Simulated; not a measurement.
# Hf2Au4, PBE: a self-consistent calculation at fixed positions

Program: an electronic-structure code (development build), plane waves with its own PAW datasets. The cell is a known structure type with other elements put in, then strained and with its atoms displaced. It was generated, and needn't be a real material.

## Input

Lengths are in Å, energies in eV and positions fractional. Keys for the starting density, mixing and convergence are left out.

```yaml
crystal:
  lattice:
    - [-0.016023, 3.822553, 3.74952]
    - [3.741309, -0.009636, 3.743134]
    - [3.766661, 3.841518, -0.034988]
  atoms:
    - { symbol: Hf, position: [0.95448, 0.03796, 0.000333] }
    - { symbol: Hf, position: [0.253667, 0.247422, 0.272338] }
    - { symbol: Au, position: [0.637326, 0.598002, 0.614911] }
    - { symbol: Au, position: [0.120131, 0.597601, 0.619282] }
    - { symbol: Au, position: [0.599391, 0.606339, 0.135094] }
    - { symbol: Au, position: [0.628255, 0.105402, 0.637349] }
kpoints:
  mp_grid: { grid: [4, 4, 4], shift: [0.0, 0.5, 0.5] }
magnetization:
  spin_polarized: false
scf:
  occupations: { method: fermi_dirac }
  lower_state_search: "off"
hamiltonian:
  pseudopotentials: { kind: paw }
  xc: pbe
basis:
  ecutwfc: 420
```

## Result

- Free energy: -84039.8650 eV per cell, -14006.6442 eV per atom (its zero depends on the PAW datasets)
- Energy extrapolated to zero smearing: -84039.7289 eV per cell
- Valence electrons: 128
- k-points at the start of the run: 32
- Spin: not polarised

Electrons near each atom are the smooth valence density's integral over a sphere (radii in Å: Hf 1.40, Au 1.40). The spheres may overlap, only waves up to 11 Å⁻¹ are summed, and the values aren't ionic charges.

| Atom | Electrons |
|---|---|
| Hf 1 | 23.85 |
| Hf 2 | 23.85 |
| Au 3 | 18.18 |
| Au 4 | 18.17 |
| Au 5 | 18.16 |
| Au 6 | 18.16 |

Long-wave Fourier components of the smooth valence density, as its integral over the cell times exp(-iG·r), in electrons:

| h k l | d, Å | Re | Im |
|---|---|---|---|
| 0 0 1 | 4.404 | -3.95 | -0.65 |
| 1 0 0 | 4.375 | -1.66 | 5.58 |
| 0 1 0 | 4.364 | -3.58 | -8.72 |
| 1 1 1 | 4.349 | 6.77 | -2.32 |
| 1 0 1 | 3.837 | -4.42 | 8.84 |
| 1 1 0 | 3.764 | 0.84 | 1.32 |
| 0 1 1 | 3.762 | 4.27 | -1.63 |
| 0 1 -1 | 2.697 | 31.6 | -2.73 |
| 1 1 2 | 2.689 | 31.3 | -5.47 |
| 1 -1 0 | 2.683 | 29.6 | 8.29 |
| 2 1 1 | 2.677 | 30.4 | 2.75 |
| 1 0 -1 | 2.675 | 31.1 | 3.24 |
| 1 2 1 | 2.646 | 30.4 | -2.47 |
| 1 0 2 | 2.314 | 31.3 | 28.6 |

This state isn't known to be the ground state.
